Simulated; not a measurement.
# S3Yb2, r2SCAN +U: a self-consistent calculation at fixed positions

Program: an electronic-structure code (development build), plane waves with its own PAW datasets. The cell is a crystal's, with a point defect. It was generated, and needn't be a real material.

## Input

Lengths are in Å, energies in eV and positions fractional. Keys for the starting density, mixing and convergence are left out.

```yaml
crystal:
  lattice:
    - [-0.010119, 4.752828, -0.007859]
    - [4.702344, -2.386339, -0.004068]
    - [-0.355937, -2.362497, -7.960498]
  atoms:
    - { symbol: S, position: [0.503886, 0.698308, 0.023086] }
    - { symbol: S, position: [0.719523, 0.199788, 0.526109] }
    - { symbol: S, position: [0.502863, 0.310855, 0.980484] }
    - { symbol: Yb, position: [0.880829, 0.748386, 0.751846], spin: 1.0 }
    - { symbol: Yb, position: [0.107561, 0.245099, 0.250934], spin: 1.0 }
kpoints:
  mp_grid: { grid: [5, 4, 3], shift: [0.5, 0.5, 0.0] }
magnetization:
  spin_polarized: true
scf:
  occupations: { method: fermi_dirac }
hamiltonian:
  pseudopotentials: { kind: paw }
  xc: r2scan
  hubbard:
    projectors: all-electron-ortho-atomic
    sites: [{ species: Yb, l: f, u: 3.2, j: 0.79 }]
basis:
  ecutwfc: 500
```

## Result

- Free energy: -30335.0164 eV per cell, -6067.0033 eV per atom (its zero depends on the PAW datasets)
- Energy extrapolated to zero smearing: -30335.0117 eV per cell
- Valence electrons: 66
- k-points at the start of the run: 30
- Spin: collinear, with every site's spin moment under 0.01 μB

Electrons near each atom are the smooth valence density's integral over a sphere (radii in Å: S 1.32, Yb 1.40). The spheres may overlap, only waves up to 11 Å⁻¹ are summed, and the values aren't ionic charges.

| Atom | Electrons |
|---|---|
| S 1 | 5.36 |
| S 2 | 5.15 |
| S 3 | 5.36 |
| Yb 4 | 21.90 |
| Yb 5 | 21.89 |

Long-wave Fourier components of the smooth valence density, as the integral over the cell of the density times exp(-iG·r), in electrons:

| h k l | d, Å | Re | Im |
|---|---|---|---|
| 0 0 1 | 7.965 | 5.36 | 0.81 |
| 0 1 0 | 4.693 | -1.15 | -4.34 |
| 1 -1 0 | 4.127 | 23.9 | 0.93 |
| 0 1 -1 | 4.122 | 32.6 | 4.84 |
| 1 0 -1 | 4.108 | 18.7 | -2.66 |
| 1 -1 -1 | 4.081 | -22.7 | -0.52 |
| 1 0 0 | 4.074 | 20.3 | 5.24 |
| 0 0 2 | 3.982 | -26.6 | -0.77 |
| 0 1 1 | 3.968 | -39.9 | 3.51 |
| 1 -1 1 | 3.354 | 32.3 | -0.70 |
| 1 0 -2 | 3.337 | -33.6 | 1.25 |
| 1 0 1 | 3.283 | -28.3 | -3.43 |
| 1 -1 -2 | 3.281 | -25.7 | -1.38 |
| 0 1 -2 | 3.104 | -1.63 | -2.17 |

This state isn't known to be the ground state.
